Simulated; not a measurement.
# ErAs, r2SCAN: a self-consistent calculation at fixed positions

Program: an electronic-structure code (development build), plane waves with its own PAW datasets. The cell matches entry 9008627 of the Crystallography Open Database, at 0.987 times its volume per atom.

## Input

Lengths are in Å, energies in eV and positions fractional. Keys for the starting density, mixing and convergence are left out.

```yaml
crystal:
  lattice:
    - [0.0, 2.853175, 2.853175]
    - [2.853175, 0.0, 2.853175]
    - [2.853175, 2.853175, 0.0]
  atoms:
    - { symbol: Er, position: [0.0, 0.0, 0.0] }
    - { symbol: As, position: [0.5, 0.5, 0.5] }
kpoints:
  mp_grid: { grid: [6, 6, 6], shift: [0.0, 0.0, 0.0] }
magnetization:
  spin_polarized: false
scf:
  occupations: { method: fermi_dirac }
  lower_state_search: standard
hamiltonian:
  pseudopotentials: { kind: paw }
  xc: r2scan
basis:
  ecutwfc: 500
```

## Result

- Free energy: -16964.2536 eV per cell, -8482.1268 eV per atom (its zero depends on the PAW datasets)
- Energy extrapolated to zero smearing: -16964.0710 eV per cell
- Valence electrons: 37
- k-points at the start of the run: 112 (the crystal's symmetry wasn't imposed)
- Spin: not polarised

Electrons near each atom are the smooth valence density's integral over a sphere (radii in Å: Er 1.40, As 1.40). The spheres may overlap, only waves up to 11 Å⁻¹ are summed, and the values aren't ionic charges.

| Atom | Electrons |
|---|---|
| Er 1 | 19.94 |
| As 2 | 14.29 |

Long-wave Fourier components of the smooth valence density, as its integral over the cell times exp(-iG·r), in electrons:

| h k l | d, Å | Re | Im |
|---|---|---|---|
| 0 0 1 | 3.295 | 4.57 | 0.00 |
| 0 1 0 | 3.295 | 4.57 | 0.00 |
| 1 0 0 | 3.295 | 4.57 | 0.00 |
| 1 1 1 | 3.295 | 4.57 | 0.00 |
| 0 1 1 | 2.853 | 23.8 | 0.00 |
| 1 0 1 | 2.853 | 23.8 | 0.00 |
| 1 1 0 | 2.853 | 23.8 | 0.00 |
| 1 2 1 | 2.018 | 17.5 | 0.00 |
| 2 1 1 | 2.018 | 17.5 | 0.00 |
| 0 1 -1 | 2.018 | 17.5 | 0.00 |
| 1 0 -1 | 2.018 | 17.5 | 0.00 |
| 1 1 2 | 2.018 | 17.5 | 0.00 |
| 1 -1 0 | 2.018 | 17.5 | 0.00 |
| 0 1 2 | 1.720 | 2.43 | 0.00 |

This state isn't known to be the ground state.
